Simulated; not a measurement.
# Sn2K2O8, r2SCAN: a self-consistent calculation at fixed positions

Program: an electronic-structure code (development build), plane waves with its own PAW datasets. The cell is disordered. It was generated, and needn't be a real material.

## Input

Lengths are in Å, energies in eV and positions fractional. Keys for the starting density, mixing and convergence are left out.

```yaml
crystal:
  lattice:
    - [5.49293, 0.278376, -0.040571]
    - [0.044409, 5.059077, 0.757986]
    - [-0.249697, -0.461824, 6.945369]
  atoms:
    - { symbol: Sn, position: [0.768254, 0.664463, 0.446357] }
    - { symbol: Sn, position: [0.380375, 0.532462, 0.890379] }
    - { symbol: K, position: [0.712872, 0.180495, 0.188814] }
    - { symbol: K, position: [0.392877, 0.044097, 0.630898] }
    - { symbol: O, position: [0.222561, 0.112475, 0.058935] }
    - { symbol: O, position: [0.318397, 0.533737, 0.40761] }
    - { symbol: O, position: [0.079134, 0.44349, 0.593395] }
    - { symbol: O, position: [0.782719, 0.346663, 0.704733] }
    - { symbol: O, position: [0.906255, 0.002016, 0.721371] }
    - { symbol: O, position: [0.314059, 0.865875, 0.268275] }
    - { symbol: O, position: [0.997842, 0.475845, 0.974247] }
    - { symbol: O, position: [0.794075, 0.677236, 0.795339] }
kpoints:
  mp_grid: { grid: [4, 4, 3], shift: [0.0, 0.5, 0.0] }
magnetization:
  spin_polarized: false
scf:
  occupations: { method: fermi_dirac }
  lower_state_search: "off"
hamiltonian:
  pseudopotentials: { kind: paw }
  xc: r2scan
basis:
  ecutwfc: 500
```

## Result

- Free energy: -19687.0795 eV per cell, -1640.5900 eV per atom (its zero depends on the PAW datasets)
- Energy extrapolated to zero smearing: -19686.9921 eV per cell
- Valence electrons: 94
- k-points at the start of the run: 24
- Spin: not polarised

Electrons near each atom are the smooth valence density's integral over a sphere (radii in Å: Sn 1.40, K 1.40, O 0.95). The spheres may overlap, only waves up to 11 Å⁻¹ are summed, and the values aren't ionic charges.

| Atom | Electrons |
|---|---|
| Sn 1 | 12.05 |
| Sn 2 | 11.93 |
| K 3 | 7.87 |
| K 4 | 7.91 |
| O 5 | 5.32 |
| O 6 | 5.34 |
| O 7 | 5.43 |
| O 8 | 5.40 |
| O 9 | 5.32 |
| O 10 | 5.31 |
| O 11 | 5.37 |
| O 12 | 5.38 |

Long-wave Fourier components of the smooth valence density, as its integral over the cell times exp(-iG·r), in electrons:

| h k l | d, Å | Re | Im |
|---|---|---|---|
| 0 0 1 | 6.933 | -4.66 | 11.8 |
| 1 0 0 | 5.484 | -0.19 | 1.46 |
| 0 1 0 | 5.089 | -14.7 | 2.72 |
| 1 0 -1 | 4.413 | 3.27 | -14.0 |
| 0 1 1 | 4.279 | 1.38 | -17.0 |
| 1 0 1 | 4.197 | -4.05 | -3.09 |
| 0 1 -1 | 3.946 | -1.70 | -0.84 |
| 1 1 0 | 3.850 | -6.03 | -4.23 |
| 1 -1 0 | 3.620 | -0.89 | 0.44 |
| 0 0 2 | 3.466 | -0.88 | 2.60 |
| 1 1 1 | 3.407 | 8.64 | -1.32 |
| 1 -1 -1 | 3.341 | 1.88 | -2.14 |
| 1 1 -1 | 3.327 | 11.7 | 5.61 |
| 1 -1 1 | 3.092 | -1.98 | 10.3 |

This state isn't known to be the ground state.
